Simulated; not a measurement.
# AuTb2Si4Al6, PBE: a self-consistent calculation at fixed positions

Program: an electronic-structure code (development build), plane waves with its own PAW datasets. The cell is strained, with displaced atoms. It was generated, and needn't be a real material.

## Input

Lengths are in Å, energies in eV and positions fractional. Keys for the starting density, mixing and convergence are left out.

```yaml
crystal:
  lattice:
    - [2.150017, 3.702037, -0.041902]
    - [-2.109533, 3.678663, -0.023908]
    - [-0.08583, -2.612972, 17.146205]
  atoms:
    - { symbol: Au, position: [0.005009, 0.999892, 0.999121] }
    - { symbol: Tb, position: [0.456985, 0.427785, 0.30812] }
    - { symbol: Tb, position: [0.63491, 0.566064, 0.688163] }
    - { symbol: Si, position: [0.093662, 0.172467, 0.401315] }
    - { symbol: Si, position: [0.827844, 0.836209, 0.585568] }
    - { symbol: Al, position: [0.723922, 0.676586, 0.043843] }
    - { symbol: Al, position: [0.316788, 0.332573, 0.95412] }
    - { symbol: Al, position: [0.837788, 0.851529, 0.434018] }
    - { symbol: Al, position: [0.221678, 0.192839, 0.578844] }
    - { symbol: Si, position: [0.804512, 0.694406, 0.202244] }
    - { symbol: Si, position: [0.265775, 0.285437, 0.791823] }
    - { symbol: Al, position: [0.044643, 0.053134, 0.160432] }
    - { symbol: Al, position: [0.999348, 0.947176, 0.847032] }
kpoints:
  mp_grid: { grid: [5, 5, 1], shift: [0.0, 0.0, 0.0] }
magnetization:
  spin_polarized: false
scf:
  occupations: { method: fermi_dirac }
  lower_state_search: "off"
hamiltonian:
  pseudopotentials: { kind: paw }
  xc: pbe
basis:
  ecutwfc: 420
```

## Result

- Free energy: -38798.2076 eV per cell, -2984.4775 eV per atom (its zero depends on the PAW datasets)
- Energy extrapolated to zero smearing: -38797.3529 eV per cell
- Valence electrons: 91
- k-points at the start of the run: 13
- Spin: not polarised

Electrons near each atom are the smooth valence density's integral over a sphere (radii in Å: Au 1.40, Tb 1.40, Si 1.40, Al 1.40). The spheres may overlap, only waves up to 11 Å⁻¹ are summed, and the values aren't ionic charges.

| Atom | Electrons |
|---|---|
| Au 1 | 18.22 |
| Tb 2 | 16.91 |
| Tb 3 | 16.95 |
| Si 4 | 3.45 |
| Si 5 | 3.58 |
| Al 6 | 2.20 |
| Al 7 | 2.19 |
| Al 8 | 2.16 |
| Al 9 | 2.23 |
| Si 10 | 3.40 |
| Si 11 | 3.31 |
| Al 12 | 2.06 |
| Al 13 | 2.02 |

Long-wave Fourier components of the smooth valence density, as its integral over the cell times exp(-iG·r), in electrons:

| h k l | d, Å | Re | Im |
|---|---|---|---|
| 0 0 1 | 17.122 | 4.17 | -0.12 |
| 0 0 2 | 8.561 | -5.69 | -0.50 |
| 0 0 3 | 5.707 | 40.4 | 1.58 |
| 0 0 4 | 4.280 | 14.2 | 0.36 |
| 1 0 0 | 3.692 | -3.25 | 6.31 |
| 1 1 -1 | 3.685 | -8.05 | 7.26 |
| 1 0 -1 | 3.677 | 29.3 | -6.06 |
| 0 1 0 | 3.662 | -8.05 | -0.65 |
| 1 1 0 | 3.643 | 22.1 | -3.62 |
| 0 1 -1 | 3.636 | 28.2 | 0.13 |
| 1 1 -2 | 3.563 | 17.6 | -3.04 |
| 1 0 1 | 3.546 | 9.76 | -0.86 |
| 0 1 1 | 3.529 | 11.6 | 0.22 |
| 1 0 -2 | 3.505 | 16.0 | -2.22 |

This state isn't known to be the ground state.
